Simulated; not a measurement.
# Ta8Co4, r2SCAN: a self-consistent calculation at fixed positions

Program: an electronic-structure code (development build), plane waves with its own PAW datasets. The cell matches entry 1540918 of the Crystallography Open Database, at 1.014 times its volume per atom.

## Input

Lengths are in Å, energies in eV and positions fractional. Keys for the starting density, mixing and convergence are left out.

```yaml
crystal:
  lattice:
    - [5.18551072, 0.0, 0.0]
    - [-2.59275536, 4.49078692, 0.0]
    - [0.0, 0.0, 10.34891696]
  atoms:
    - { symbol: Ta, position: [0.333, 0.0, 0.0] }
    - { symbol: Ta, position: [0.667, 0.667, 0.0] }
    - { symbol: Ta, position: [0.0, 0.333, 0.0] }
    - { symbol: Ta, position: [0.667, 0.0, 0.5] }
    - { symbol: Ta, position: [0.333, 0.333, 0.5] }
    - { symbol: Ta, position: [0.0, 0.667, 0.5] }
    - { symbol: Ta, position: [0.0, 0.0, 0.25] }
    - { symbol: Ta, position: [0.0, 0.0, 0.75] }
    - { symbol: Co, position: [0.3333, 0.6667, 0.25] }
    - { symbol: Co, position: [0.3334, 0.6667, 0.75] }
    - { symbol: Co, position: [0.6667, 0.3333, 0.25] }
    - { symbol: Co, position: [0.6667, 0.3334, 0.75] }
kpoints:
  mp_grid: { grid: [4, 4, 2], shift: [0.0, 0.0, 0.0] }
magnetization:
  spin_polarized: false
scf:
  occupations: { method: fermi_dirac }
  lower_state_search: "off"
hamiltonian:
  pseudopotentials: { kind: paw }
  xc: r2scan
basis:
  ecutwfc: 500
```

## Result

- Free energy: -100070.2821 eV per cell, -8339.1902 eV per atom (its zero depends on the PAW datasets)
- Energy extrapolated to zero smearing: -100069.9539 eV per cell
- Valence electrons: 172
- k-points at the start of the run: 14
- Spin: not polarised

Electrons near each atom are the smooth valence density's integral over a sphere (radii in Å: Ta 1.40, Co 1.39). The spheres may overlap, only waves up to 11 Å⁻¹ are summed, and the values aren't ionic charges.

| Atom | Electrons |
|---|---|
| Ta 1 | 10.98 |
| Ta 2 | 10.98 |
| Ta 3 | 10.98 |
| Ta 4 | 10.98 |
| Ta 5 | 10.98 |
| Ta 6 | 10.98 |
| Ta 7 | 10.80 |
| Ta 8 | 10.80 |
| Co 9 | 16.21 |
| Co 10 | 16.21 |
| Co 11 | 16.21 |
| Co 12 | 16.21 |

Long-wave Fourier components of the smooth valence density, as its integral over the cell times exp(-iG·r), in electrons:

| h k l | d, Å | Re | Im |
|---|---|---|---|
| 0 0 2 | 5.175 | -20.5 | 0.00 |
| 0 1 0 | 4.491 | -10.8 | 0.00 |
| 1 0 0 | 4.491 | -10.8 | 0.00 |
| 1 -1 0 | 4.491 | -10.8 | 0.00 |
| 0 1 2 | 3.392 | 12.1 | 0.00 |
| 0 1 -2 | 3.392 | 12.1 | 0.00 |
| 1 0 2 | 3.392 | 12.1 | 0.00 |
| 1 0 -2 | 3.392 | 12.1 | 0.00 |
| 1 -1 2 | 3.392 | 12.1 | 0.00 |
| 1 -1 -2 | 3.392 | 12.1 | 0.00 |
| 1 1 0 | 2.593 | 41.0 | -0.01 |
| 1 -2 0 | 2.593 | 41.0 | 0.01 |
| 2 -1 0 | 2.593 | 41.0 | -0.01 |
| 0 0 4 | 2.587 | 88.9 | 0.00 |

This state isn't known to be the ground state.
